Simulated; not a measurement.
# YP, r2SCAN: a self-consistent calculation at fixed positions

Program: an electronic-structure code (development build), plane waves with its own PAW datasets. The cell is a known structure type with other elements put in, then strained and with its atoms displaced. It was generated, and needn't be a real material.

## Input

Lengths are in Å, energies in eV and positions fractional. Keys for the starting density, mixing and convergence are left out.

```yaml
crystal:
  lattice:
    - [5.8e-05, 2.739977, 2.740075]
    - [2.739989, 8.6e-05, 2.740047]
    - [2.739968, 2.739928, 0.000107]
  atoms:
    - { symbol: "Y", position: [0.96248, 0.051411, 0.961081] }
    - { symbol: P, position: [0.450667, 0.503052, 0.573738] }
kpoints:
  mp_grid: { grid: [6, 6, 6], shift: [0.0, 0.0, 0.0] }
magnetization:
  spin_polarized: false
scf:
  occupations: { method: fermi_dirac }
  lower_state_search: "off"
hamiltonian:
  pseudopotentials: { kind: paw }
  xc: r2scan
basis:
  ecutwfc: 500
```

## Result

- Free energy: -4621.9941 eV per cell, -2310.9970 eV per atom (its zero depends on the PAW datasets)
- Energy extrapolated to zero smearing: -4621.9939 eV per cell
- Valence electrons: 16
- k-points at the start of the run: 112
- Spin: not polarised

Electrons near each atom are the smooth valence density's integral over a sphere (radii in Å: Y 1.40, P 1.39). The spheres may overlap, only waves up to 11 Å⁻¹ are summed, and the values aren't ionic charges.

| Atom | Electrons |
|---|---|
| Y 1 | 9.07 |
| P 2 | 4.88 |

Long-wave Fourier components of the smooth valence density, as its integral over the cell times exp(-iG·r), in electrons:

| h k l | d, Å | Re | Im |
|---|---|---|---|
| 1 1 1 | 3.164 | 3.43 | 1.26 |
| 1 0 0 | 3.164 | 3.42 | 0.66 |
| 0 1 0 | 3.164 | 3.18 | -1.75 |
| 0 0 1 | 3.164 | 3.54 | 2.35 |
| 1 1 0 | 2.740 | 6.15 | 0.06 |
| 0 1 1 | 2.740 | 6.03 | -1.11 |
| 1 0 1 | 2.740 | 5.65 | 1.88 |
| 2 1 1 | 1.938 | 2.62 | 1.02 |
| 1 2 1 | 1.938 | 2.80 | -0.47 |
| 1 1 2 | 1.937 | 2.60 | 0.90 |
| 1 0 -1 | 1.937 | 2.80 | 0.13 |
| 1 -1 0 | 1.937 | 2.41 | 1.45 |
| 0 1 -1 | 1.937 | 2.42 | -1.32 |
| 2 2 1 | 1.652 | 1.93 | 0.15 |

This state isn't known to be the ground state.
